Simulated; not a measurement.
# CuCrS2, r2SCAN: a self-consistent calculation at fixed positions

Program: an electronic-structure code (development build), plane waves with its own PAW datasets. The cell is a crystal's, with a point defect. It was generated, and needn't be a real material.

## Input

Lengths are in Å, energies in eV and positions fractional. Keys for the starting density, mixing and convergence are left out.

```yaml
crystal:
  lattice:
    - [1.776139, 3.032013, -0.015751]
    - [-1.787607, 3.038634, 0.014075]
    - [-1.837509, 1.013338, 6.32096]
  atoms:
    - { symbol: Cu, position: [0.23145, 0.506875, 0.786107] }
    - { symbol: Cr, position: [0.844405, 0.290082, 0.585356] }
    - { symbol: S, position: [0.148476, 0.721933, 0.392491] }
    - { symbol: S, position: [0.007725, 0.999591, 0.992627] }
kpoints:
  mp_grid: { grid: [6, 6, 3], shift: [0.5, 0.5, 0.5] }
magnetization:
  spin_polarized: false
scf:
  occupations: { method: gaussian, width: 0.0236 }
  lower_state_search: "off"
hamiltonian:
  pseudopotentials: { kind: paw }
  xc: r2scan
basis:
  ecutwfc: 500
```

## Result

- Free energy: -11824.8655 eV per cell, -2956.2164 eV per atom (its zero depends on the PAW datasets)
- Energy extrapolated to zero smearing: -11824.8653 eV per cell
- Valence electrons: 45
- k-points at the start of the run: 54
- Spin: not polarised

Electrons near each atom are the smooth valence density's integral over a sphere (radii in Å: Cu 1.40, Cr 1.40, S 1.32). The spheres may overlap, only waves up to 11 Å⁻¹ are summed, and the values aren't ionic charges.

| Atom | Electrons |
|---|---|
| Cu 1 | 18.89 |
| Cr 2 | 13.54 |
| S 3 | 5.41 |
| S 4 | 5.28 |

Long-wave Fourier components of the smooth valence density, as the integral over the cell of the density times exp(-iG·r), in electrons:

| h k l | d, Å | Re | Im |
|---|---|---|---|
| 0 0 1 | 6.306 | -5.69 | 20.8 |
| 0 0 2 | 3.153 | -5.30 | 1.04 |
| 0 1 1 | 3.045 | 7.38 | -9.04 |
| 1 0 0 | 3.021 | 11.1 | -8.88 |
| 1 1 0 | 2.997 | 9.43 | 9.24 |
| 1 0 -1 | 2.931 | -11.6 | -11.8 |
| 0 1 0 | 2.915 | -14.6 | -5.86 |
| 1 1 1 | 2.890 | -13.7 | 8.76 |
| 0 1 2 | 2.597 | 3.71 | -8.12 |
| 1 0 1 | 2.557 | 5.88 | -4.41 |
| 1 1 -1 | 2.555 | 4.91 | 5.94 |
| 1 0 -2 | 2.401 | -10.1 | 16.4 |
| 0 1 -1 | 2.371 | -3.63 | 18.6 |
| 1 1 2 | 2.367 | -6.66 | -17.8 |

This state isn't known to be the ground state. Spin polarisation was switched off, and a magnetic state may lie much lower.
